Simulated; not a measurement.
# Se4Fe4, r2SCAN +U: a self-consistent calculation at fixed positions

Program: an electronic-structure code (development build), plane waves with its own PAW datasets. The cell is a known structure type with other elements put in, at an estimated volume. It was generated, and needn't be a real material.

## Input

Lengths are in Å, energies in eV and positions fractional. Keys for the starting density, mixing and convergence are left out.

```yaml
crystal:
  lattice:
    - [3.563064, 6.171402, 0.0]
    - [-1.781532, 3.085701, 0.0]
    - [0.0, 0.0, 5.829406]
  atoms:
    - { symbol: Se, position: [0.0, 0.0, 0.0], spin: 0.0 }
    - { symbol: Se, position: [0.5, 0.0, 0.0], spin: 0.0 }
    - { symbol: Se, position: [0.0, 0.0, 0.5], spin: 0.0 }
    - { symbol: Se, position: [0.5, 0.0, 0.5], spin: 0.0 }
    - { symbol: Fe, position: [0.16665, 0.3334, 0.25], spin: 4.0 }
    - { symbol: Fe, position: [0.66665, 0.3334, 0.25], spin: -4.0 }
    - { symbol: Fe, position: [0.3333, 0.6667, 0.75], spin: 4.0 }
    - { symbol: Fe, position: [0.8333, 0.6667, 0.75], spin: -4.0 }
kpoints:
  mp_grid: { grid: [3, 6, 3], shift: [0.0, 0.0, 0.5] }
magnetization:
  spin_polarized: true
scf:
  occupations: { method: fermi_dirac, width: 0.0517 }
hamiltonian:
  pseudopotentials: { kind: paw }
  xc: r2scan
  hubbard:
    projectors: all-electron-ortho-atomic
    sites:
      - { species: Fe, l: d, u_eff: 1.44 }
      - { species: Se, l: p, u_eff: 0.0 }
    v: [{ species: [Fe, Se], l: [d, p], v: 0.97, r_cut: 3.025 }]
basis:
  ecutwfc: 500
```

## Result

- Free energy: -39853.9379 eV per cell, -4981.7422 eV per atom (its zero depends on the PAW datasets)
- Energy extrapolated to zero smearing: -39853.9376 eV per cell
- Valence electrons: 128
- k-points at the start of the run: 20
- Spin: collinear
- Total spin moment of the cell: about 0.0 μB

Electrons near each atom are the smooth valence density's integral over a sphere (radii in Å: Se 1.40, Fe 1.40). The spheres may overlap, only waves up to 11 Å⁻¹ are summed, and the values aren't ionic charges. The spin moments are the program's own, from other spheres that don't overlap.

| Atom | Electrons | Spin moment, μB |
|---|---|---|
| Se 1 | 15.45 | 0.00 |
| Se 2 | 15.45 | 0.00 |
| Se 3 | 15.45 | 0.00 |
| Se 4 | 15.45 | 0.00 |
| Fe 5 | 15.51 | 3.11 |
| Fe 6 | 15.51 | -3.11 |
| Fe 7 | 15.51 | 3.11 |
| Fe 8 | 15.51 | -3.11 |

Long-wave Fourier components of the smooth valence density, as its integral over the cell times exp(-iG·r), in electrons:

| h k l | d, Å | Re | Im |
|---|---|---|---|
| 0 1 0 | 3.086 | 21.4 | -0.01 |
| 2 0 0 | 3.086 | 21.4 | -0.01 |
| 2 1 0 | 3.086 | 21.4 | -0.02 |
| 0 0 2 | 2.915 | -2.05 | 0.00 |
| 0 1 1 | 2.727 | -37.3 | -0.10 |
| 0 1 -1 | 2.727 | 37.3 | 0.10 |
| 2 0 1 | 2.727 | -37.3 | -0.01 |
| 2 0 -1 | 2.727 | 37.3 | 0.01 |
| 2 1 1 | 2.727 | 37.3 | 0.11 |
| 2 1 -1 | 2.727 | -37.3 | -0.11 |
| 0 1 2 | 2.119 | 50.9 | 0.02 |
| 0 1 -2 | 2.119 | 50.9 | 0.02 |
| 2 0 2 | 2.119 | 51.0 | 0.01 |
| 2 0 -2 | 2.119 | 51.0 | 0.01 |

A later search on this cell and these settings reached a state 1.3 meV per atom lower, so the state above isn't the ground state.
